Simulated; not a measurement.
# Mo2Pb4, r2SCAN: a self-consistent calculation at fixed positions

Program: an electronic-structure code (development build), plane waves with its own PAW datasets. The cell is a known structure type with other elements put in, then strained and with its atoms displaced. It was generated, and needn't be a real material.

## Input

Lengths are in Å, energies in eV and positions fractional. Keys for the starting density, mixing and convergence are left out.

```yaml
crystal:
  lattice:
    - [-3.17231, 3.211443, 2.728902]
    - [3.201438, -3.121979, 2.65837]
    - [3.215485, 3.165155, -2.624319]
  atoms:
    - { symbol: Mo, position: [0.292722, 0.291795, 0.006565] }
    - { symbol: Mo, position: [0.807798, 0.779135, 0.005724] }
    - { symbol: Pb, position: [0.626072, 0.110763, 0.809899] }
    - { symbol: Pb, position: [0.121419, 0.335676, 0.512546] }
    - { symbol: Pb, position: [0.32479, 0.831891, 0.220515] }
    - { symbol: Pb, position: [0.856618, 0.622444, 0.417367] }
kpoints:
  mp_grid: { grid: [4, 4, 4], shift: [0.5, 0.0, 0.0] }
magnetization:
  spin_polarized: false
scf:
  occupations: { method: fermi_dirac }
  lower_state_search: "off"
hamiltonian:
  pseudopotentials: { kind: paw }
  xc: r2scan
basis:
  ecutwfc: 500
```

## Result

- Free energy: -57610.1879 eV per cell, -9601.6980 eV per atom (its zero depends on the PAW datasets)
- Energy extrapolated to zero smearing: -57610.1428 eV per cell
- Valence electrons: 84
- k-points at the start of the run: 32
- Spin: not polarised

Electrons near each atom are the smooth valence density's integral over a sphere (radii in Å: Mo 1.40, Pb 1.40). The spheres may overlap, only waves up to 11 Å⁻¹ are summed, and the values aren't ionic charges.

| Atom | Electrons |
|---|---|
| Mo 1 | 13.09 |
| Mo 2 | 13.15 |
| Pb 3 | 12.50 |
| Pb 4 | 12.51 |
| Pb 5 | 12.57 |
| Pb 6 | 12.68 |

Long-wave Fourier components of the smooth valence density, as its integral over the cell times exp(-iG·r), in electrons:

| h k l | d, Å | Re | Im |
|---|---|---|---|
| 0 0 1 | 4.552 | 7.72 | -5.70 |
| 1 -1 0 | 4.492 | 3.85 | -1.64 |
| 1 0 0 | 4.182 | 2.78 | -1.17 |
| 0 1 0 | 4.146 | -0.49 | 0.84 |
| 1 0 -1 | 4.104 | -3.97 | 5.20 |
| 0 1 -1 | 4.048 | -4.20 | -3.42 |
| 1 -1 -1 | 3.208 | 15.3 | -1.69 |
| 1 -1 1 | 3.187 | 3.90 | -2.67 |
| 1 1 -1 | 2.692 | 12.5 | 12.0 |
| 1 0 1 | 2.569 | -16.3 | -2.40 |
| 0 1 1 | 2.566 | 20.6 | 4.69 |
| 2 -1 0 | 2.538 | 18.3 | 0.21 |
| 2 -1 -1 | 2.525 | -14.1 | -0.75 |
| 1 0 -2 | 2.515 | 22.2 | -0.58 |

This state isn't known to be the ground state.
